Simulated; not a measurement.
# Fe2N4C2, r2SCAN +U: a self-consistent calculation at fixed positions

Program: an electronic-structure code (development build), plane waves with its own PAW datasets. The cell matches entry 7054164 of the Crystallography Open Database, at 1.032 times its volume per atom.

## Input

Lengths are in Å, energies in eV and positions fractional. Keys for the starting density, mixing and convergence are left out.

```yaml
crystal:
  lattice:
    - [3.30387976, 0.0, 0.0]
    - [-1.65193988, 2.86124336, 0.0]
    - [0.0, 0.0, 9.50139585]
  atoms:
    - { symbol: Fe, position: [0.0, 0.0, 0.5], spin: 4.0 }
    - { symbol: Fe, position: [0.0, 0.0, 0.0], spin: -4.0 }
    - { symbol: "N", position: [0.6667, 0.3333, 0.3795], spin: 0.0 }
    - { symbol: "N", position: [0.3334, 0.6667, 0.8795], spin: 0.0 }
    - { symbol: "N", position: [0.6667, 0.3333, 0.1205], spin: 0.0 }
    - { symbol: "N", position: [0.3333, 0.6666, 0.6205], spin: 0.0 }
    - { symbol: C, position: [0.6667, 0.3333, 0.25], spin: 0.0 }
    - { symbol: C, position: [0.3334, 0.6667, 0.75], spin: 0.0 }
kpoints:
  mp_grid: { grid: [6, 6, 2], shift: [0.0, 0.0, 0.0] }
magnetization:
  spin_polarized: true
scf:
  occupations: { method: fermi_dirac, width: 0.0123 }
hamiltonian:
  pseudopotentials: { kind: paw }
  xc: r2scan
  hubbard:
    projectors: atomic
    sites: [{ species: Fe, l: d, u: 5.71, j: 0.65 }]
basis:
  ecutwfc: 500
```

## Result

- Free energy: -11011.6734 eV per cell, -1376.4592 eV per atom (its zero depends on the PAW datasets)
- Energy extrapolated to zero smearing: -11011.6734 eV per cell
- Valence electrons: 60
- k-points at the start of the run: 40
- Spin: collinear
- Total spin moment of the cell: about 0.0 μB

Electrons near each atom are the smooth valence density's integral over a sphere (radii in Å: Fe 1.40, N 1.02, C 1.06). The spheres may overlap, only waves up to 11 Å⁻¹ are summed, and the values aren't ionic charges. The spin moments are the program's own, from other spheres that don't overlap.

| Atom | Electrons | Spin moment, μB |
|---|---|---|
| Fe 1 | 15.16 | 3.53 |
| Fe 2 | 15.16 | -3.53 |
| N 3 | 5.41 | 0.00 |
| N 4 | 5.41 | 0.00 |
| N 5 | 5.41 | 0.00 |
| N 6 | 5.41 | 0.00 |
| C 7 | 5.21 | 0.00 |
| C 8 | 5.21 | 0.00 |

Long-wave Fourier components of the smooth valence density, as the integral over the cell of the density times exp(-iG·r), in electrons:

| h k l | d, Å | Re | Im |
|---|---|---|---|
| 0 0 2 | 4.751 | 22.1 | 0.00 |
| 1 0 0 | 2.861 | 13.4 | 0.00 |
| 1 -1 0 | 2.861 | 13.4 | 0.00 |
| 0 1 0 | 2.861 | 13.4 | 0.00 |
| 1 0 1 | 2.740 | 10.8 | 0.00 |
| 1 0 -1 | 2.740 | -11.0 | 0.00 |
| 1 -1 1 | 2.740 | -10.9 | 0.00 |
| 1 -1 -1 | 2.740 | 10.9 | 0.00 |
| 0 1 1 | 2.740 | -10.8 | 0.00 |
| 0 1 -1 | 2.740 | 11.0 | 0.00 |
| 1 0 2 | 2.451 | 21.2 | 0.00 |
| 1 0 -2 | 2.451 | 21.3 | 0.00 |
| 1 -1 2 | 2.451 | 21.4 | 0.00 |
| 1 -1 -2 | 2.451 | 21.4 | 0.00 |

This state isn't known to be the ground state.
